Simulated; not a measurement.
# HoClO4Bi2, PBE: a self-consistent calculation at fixed positions

Program: an electronic-structure code (development build), plane waves with its own PAW datasets. The cell is strained, with displaced atoms. It was generated, and needn't be a real material.

## Input

Lengths are in Å, energies in eV and positions fractional. Keys for the starting density, mixing and convergence are left out.

```yaml
crystal:
  lattice:
    - [3.750113, -0.0823, 0.134998]
    - [-0.0823, 3.938742, 0.094693]
    - [0.311603, 0.218571, 8.792845]
  atoms:
    - { symbol: Ho, position: [0.037316, 0.022431, 0.007906] }
    - { symbol: Cl, position: [0.03684, 0.974546, 0.494619] }
    - { symbol: O, position: [0.507227, 0.04275, 0.84828] }
    - { symbol: O, position: [0.003642, 0.47124, 0.8525] }
    - { symbol: O, position: [0.520406, 0.007954, 0.14673] }
    - { symbol: O, position: [0.97733, 0.480956, 0.159092] }
    - { symbol: Bi, position: [0.516103, 0.50628, 0.713363] }
    - { symbol: Bi, position: [0.518978, 0.526414, 0.287576] }
kpoints:
  mp_grid: { grid: [5, 5, 2], shift: [0.0, 0.5, 0.0] }
magnetization:
  spin_polarized: false
scf:
  occupations: { method: fermi_dirac }
  lower_state_search: "off"
hamiltonian:
  pseudopotentials: { kind: paw }
  xc: pbe
basis:
  ecutwfc: 420
```

## Result

- Free energy: -39463.0277 eV per cell, -4932.8785 eV per atom (its zero depends on the PAW datasets)
- Energy extrapolated to zero smearing: -39462.7009 eV per cell
- Valence electrons: 82
- k-points at the start of the run: 26
- Spin: not polarised

Electrons near each atom are the smooth valence density's integral over a sphere (radii in Å: Ho 1.40, Cl 1.28, O 0.95, Bi 1.40). The spheres may overlap, only waves up to 11 Å⁻¹ are summed, and the values aren't ionic charges.

| Atom | Electrons |
|---|---|
| Ho 1 | 19.15 |
| Cl 2 | 6.21 |
| O 3 | 5.69 |
| O 4 | 5.68 |
| O 5 | 5.70 |
| O 6 | 5.74 |
| Bi 7 | 12.75 |
| Bi 8 | 12.82 |

Long-wave Fourier components of the smooth valence density, as the integral over the cell of the density times exp(-iG·r), in electrons:

| h k l | d, Å | Re | Im |
|---|---|---|---|
| 0 0 1 | 8.768 | 20.4 | -1.30 |
| 0 0 2 | 4.384 | -4.21 | -1.00 |
| 0 1 0 | 3.932 | 0.75 | -2.59 |
| 1 0 0 | 3.740 | 0.55 | -1.09 |
| 0 1 1 | 3.659 | 17.4 | -5.92 |
| 1 0 1 | 3.534 | 15.4 | -3.29 |
| 0 1 -1 | 3.521 | 12.9 | -4.19 |
| 1 0 -1 | 3.353 | 13.2 | -0.92 |
| 0 1 2 | 3.005 | 31.8 | -3.40 |
| 1 0 2 | 2.954 | 30.3 | -6.65 |
| 0 0 3 | 2.922 | 2.67 | -1.88 |
| 0 1 -2 | 2.855 | 29.1 | -0.24 |
| 1 -1 0 | 2.774 | 13.0 | -2.32 |
| 1 0 -2 | 2.748 | 26.7 | -4.64 |

This state isn't known to be the ground state. Spin polarisation was switched off, and a magnetic state may lie much lower.
